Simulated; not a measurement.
# Cl2Cd3AgAs6, PBE: a self-consistent calculation at fixed positions

Program: an electronic-structure code (development build), plane waves with its own PAW datasets. The cell is a crystal's, with a point defect. It was generated, and needn't be a real material.

## Input

Lengths are in Å, energies in eV and positions fractional. Keys for the starting density, mixing and convergence are left out.

```yaml
crystal:
  lattice:
    - [4.078019, 4.65937, 0.009991]
    - [4.036316, -4.6227, 0.004145]
    - [1.400468, 0.001626, -7.446402]
  atoms:
    - { symbol: Cl, position: [0.620905, 0.876556, 0.963483] }
    - { symbol: Cl, position: [0.863294, 0.633122, 0.466386] }
    - { symbol: Cd, position: [0.1462, 0.839427, 0.005881] }
    - { symbol: Cd, position: [0.86061, 0.164432, 0.505455] }
    - { symbol: Ag, position: [0.649962, 0.353724, 0.918649] }
    - { symbol: Cd, position: [0.358242, 0.632406, 0.420669] }
    - { symbol: As, position: [0.163539, 0.085754, 0.673427] }
    - { symbol: As, position: [0.067572, 0.171466, 0.186384] }
    - { symbol: As, position: [0.035482, 0.440215, 0.969523] }
    - { symbol: As, position: [0.455141, 0.015573, 0.455657] }
    - { symbol: As, position: [0.419352, 0.332313, 0.243417] }
    - { symbol: As, position: [0.322442, 0.451315, 0.746518] }
kpoints:
  mp_grid: { grid: [3, 3, 3], shift: [0.0, 0.0, 0.5] }
magnetization:
  spin_polarized: false
scf:
  occupations: { method: fermi_dirac }
  lower_state_search: "off"
hamiltonian:
  pseudopotentials: { kind: paw }
  xc: pbe
total_charge: -1
basis:
  ecutwfc: 420
```

## Result

- Free energy: -63641.9742 eV per cell, -5303.4979 eV per atom (its zero depends on the PAW datasets)
- Energy extrapolated to zero smearing: -63641.9720 eV per cell
- Valence electrons: 184
- k-points at the start of the run: 14
- Spin: not polarised

Electrons near each atom are the smooth valence density's integral over a sphere (radii in Å: Cl 1.28, Cd 1.40, Ag 1.40, As 1.40). The spheres may overlap, only waves up to 11 Å⁻¹ are summed, and the values aren't ionic charges.

| Atom | Electrons |
|---|---|
| Cl 1 | 6.18 |
| Cl 2 | 6.18 |
| Cd 3 | 18.77 |
| Cd 4 | 18.86 |
| Ag 5 | 18.11 |
| Cd 6 | 18.98 |
| As 7 | 14.23 |
| As 8 | 14.40 |
| As 9 | 14.54 |
| As 10 | 14.31 |
| As 11 | 14.29 |
| As 12 | 14.30 |

Long-wave Fourier components of the smooth valence density, as its integral over the cell times exp(-iG·r), in electrons:

| h k l | d, Å | Re | Im |
|---|---|---|---|
| 0 0 1 | 7.449 | -1.31 | -1.75 |
| 1 0 0 | 6.077 | 2.30 | -34.0 |
| 0 1 0 | 6.023 | -4.13 | -32.4 |
| 1 0 1 | 5.066 | 14.1 | 4.96 |
| 0 1 1 | 5.038 | -15.1 | -3.81 |
| 1 -1 0 | 4.641 | 0.43 | 8.00 |
| 1 0 -1 | 4.418 | 21.4 | -5.18 |
| 0 1 -1 | 4.394 | -18.7 | 6.31 |
| 1 1 0 | 3.988 | 31.6 | -4.66 |
| 1 -1 -1 | 3.941 | -8.29 | -29.3 |
| 1 -1 1 | 3.937 | 3.05 | -31.9 |
| 1 1 1 | 3.819 | -0.42 | 5.62 |
| 0 0 2 | 3.724 | 37.3 | 18.1 |
| 1 0 2 | 3.392 | 1.91 | -5.01 |

This state isn't known to be the ground state.
